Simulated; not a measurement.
# Mg2Sb2BaSi, PBE: a self-consistent calculation at fixed positions

Program: an electronic-structure code (development build), plane waves with its own PAW datasets. The cell is a crystal's, with a point defect. It was generated, and needn't be a real material.

## Input

Lengths are in Å, energies in eV and positions fractional. Keys for the starting density, mixing and convergence are left out.

```yaml
crystal:
  lattice:
    - [2.405046, 4.327099, 0.094977]
    - [-2.308486, 4.27135, 0.080187]
    - [0.025115, 0.171731, 8.36367]
  atoms:
    - { symbol: Mg, position: [0.356594, 0.34807, 0.640845] }
    - { symbol: Mg, position: [0.667585, 0.648454, 0.364122] }
    - { symbol: Sb, position: [0.293103, 0.352712, 0.258487] }
    - { symbol: Sb, position: [0.635156, 0.689488, 0.734498] }
    - { symbol: Ba, position: [0.008071, 0.964018, 0.012042] }
    - { symbol: Si, position: [0.033744, 0.901639, 0.427221] }
kpoints:
  mp_grid: { grid: [4, 5, 2], shift: [0.0, 0.0, 0.0] }
magnetization:
  spin_polarized: false
scf:
  occupations: { method: methfessel_paxton, width: 0.0308 }
  lower_state_search: "off"
hamiltonian:
  pseudopotentials: { kind: paw }
  xc: pbe
basis:
  ecutwfc: 420
```

## Result

- Free energy: -23403.4873 eV per cell, -3900.5812 eV per atom (its zero depends on the PAW datasets)
- Energy extrapolated to zero smearing: -23403.4874 eV per cell
- Valence electrons: 64
- k-points at the start of the run: 22
- Spin: not polarised

Electrons near each atom are the smooth valence density's integral over a sphere (radii in Å: Mg 1.40, Sb 1.40, Ba 1.40, Si 1.40). The spheres may overlap, only waves up to 11 Å⁻¹ are summed, and the values aren't ionic charges.

| Atom | Electrons |
|---|---|
| Mg 1 | 8.87 |
| Mg 2 | 8.98 |
| Sb 3 | 13.21 |
| Sb 4 | 13.18 |
| Ba 5 | 7.38 |
| Si 6 | 3.09 |

Long-wave Fourier components of the smooth valence density, as its integral over the cell times exp(-iG·r), in electrons:

| h k l | d, Å | Re | Im |
|---|---|---|---|
| 0 0 1 | 8.358 | -8.85 | -1.96 |
| 1 1 0 | 4.296 | -10.0 | 1.01 |
| 0 0 2 | 4.179 | -18.2 | -0.08 |
| 1 0 0 | 4.172 | -11.8 | -2.40 |
| 0 1 0 | 4.093 | -13.3 | 3.82 |
| 1 1 1 | 3.886 | 14.9 | 1.84 |
| 1 0 1 | 3.770 | 1.24 | -6.82 |
| 1 1 -1 | 3.759 | 0.51 | -0.59 |
| 0 1 1 | 3.697 | 1.92 | 0.94 |
| 1 0 -1 | 3.697 | 17.8 | 5.34 |
| 0 1 -1 | 3.654 | 17.5 | -1.90 |
| 1 1 2 | 3.058 | 24.9 | 0.78 |
| 1 0 2 | 2.990 | 4.21 | 3.88 |
| 0 1 2 | 2.946 | 4.18 | 0.55 |

This state isn't known to be the ground state.
